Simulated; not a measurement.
# Pb2Ga4O8, r2SCAN: a self-consistent calculation at fixed positions

Program: an electronic-structure code (development build), plane waves with its own PAW datasets. The cell matches entry 2002297 of the Crystallography Open Database, at 1.014 times its volume per atom.

## Input

Lengths are in Å, energies in eV and positions fractional. Keys for the starting density, mixing and convergence are left out.

```yaml
crystal:
  lattice:
    - [2.87073, 0.0, 4.587758]
    - [0.0, 8.615937, 0.0]
    - [-2.541988, 0.0, 4.587758]
  atoms:
    - { symbol: Pb, position: [0.0599, 0.25, 0.9703] }
    - { symbol: Pb, position: [0.947, 0.7501, 0.027] }
    - { symbol: Ga, position: [0.3488, 0.0535, 0.3639] }
    - { symbol: Ga, position: [0.6585, 0.9486, 0.7095] }
    - { symbol: Ga, position: [0.6576, 0.5523, 0.7098] }
    - { symbol: Ga, position: [0.3478, 0.4476, 0.364] }
    - { symbol: O, position: [0.3684, 0.0607, 0.0031] }
    - { symbol: O, position: [0.3668, 0.4426, 0.9999] }
    - { symbol: O, position: [0.0042, 0.9985, 0.6711] }
    - { symbol: O, position: [0.001, 0.5028, 0.6714] }
    - { symbol: O, position: [0.6349, 0.8408, 0.3663] }
    - { symbol: O, position: [0.6399, 0.5608, 0.3643] }
    - { symbol: O, position: [0.6242, 0.7523, 0.8641] }
    - { symbol: O, position: [0.3868, 0.2494, 0.4838] }
kpoints:
  mp_grid: { grid: [4, 2, 4], shift: [0.0, 0.0, 0.0] }
magnetization:
  spin_polarized: false
scf:
  occupations: { method: gaussian, width: 0.1774 }
  lower_state_search: "off"
hamiltonian:
  pseudopotentials: { kind: paw }
  xc: r2scan
basis:
  ecutwfc: 500
```

## Result

- Free energy: -43553.2311 eV per cell, -3110.9451 eV per atom (its zero depends on the PAW datasets)
- Energy extrapolated to zero smearing: -43553.2311 eV per cell
- Valence electrons: 128
- k-points at the start of the run: 20
- Spin: not polarised

Electrons near each atom are the smooth valence density's integral over a sphere (radii in Å: Pb 1.40, Ga 1.40, O 0.95). The spheres may overlap, only waves up to 11 Å⁻¹ are summed, and the values aren't ionic charges.

| Atom | Electrons |
|---|---|
| Pb 1 | 11.84 |
| Pb 2 | 12.19 |
| Ga 3 | 12.81 |
| Ga 4 | 12.96 |
| Ga 5 | 13.27 |
| Ga 6 | 13.17 |
| O 7 | 5.74 |
| O 8 | 5.75 |
| O 9 | 5.75 |
| O 10 | 5.76 |
| O 11 | 5.68 |
| O 12 | 5.75 |
| O 13 | 5.78 |
| O 14 | 5.76 |

Long-wave Fourier components of the smooth valence density, as the integral over the cell of the density times exp(-iG·r), in electrons:

| h k l | d, Å | Re | Im |
|---|---|---|---|
| 0 1 0 | 8.616 | -2.32 | 3.04 |
| 1 0 0 | 4.734 | -16.2 | 0.33 |
| 0 0 1 | 4.588 | -2.40 | 9.68 |
| 1 0 1 | 4.588 | -2.38 | 9.74 |
| 0 2 0 | 4.308 | 22.6 | 0.88 |
| 1 1 0 | 4.149 | -31.1 | -2.30 |
| 1 -1 0 | 4.149 | 33.4 | -0.78 |
| 0 1 1 | 4.050 | -6.70 | 4.90 |
| 0 1 -1 | 4.050 | 9.34 | 1.83 |
| 1 1 1 | 4.050 | 7.31 | -2.38 |
| 1 -1 1 | 4.050 | -11.5 | 3.00 |
| 1 2 0 | 3.186 | -21.3 | -4.14 |
| 1 -2 0 | 3.186 | -19.3 | -2.83 |
| 0 2 1 | 3.141 | -24.8 | 6.36 |

This state isn't known to be the ground state.
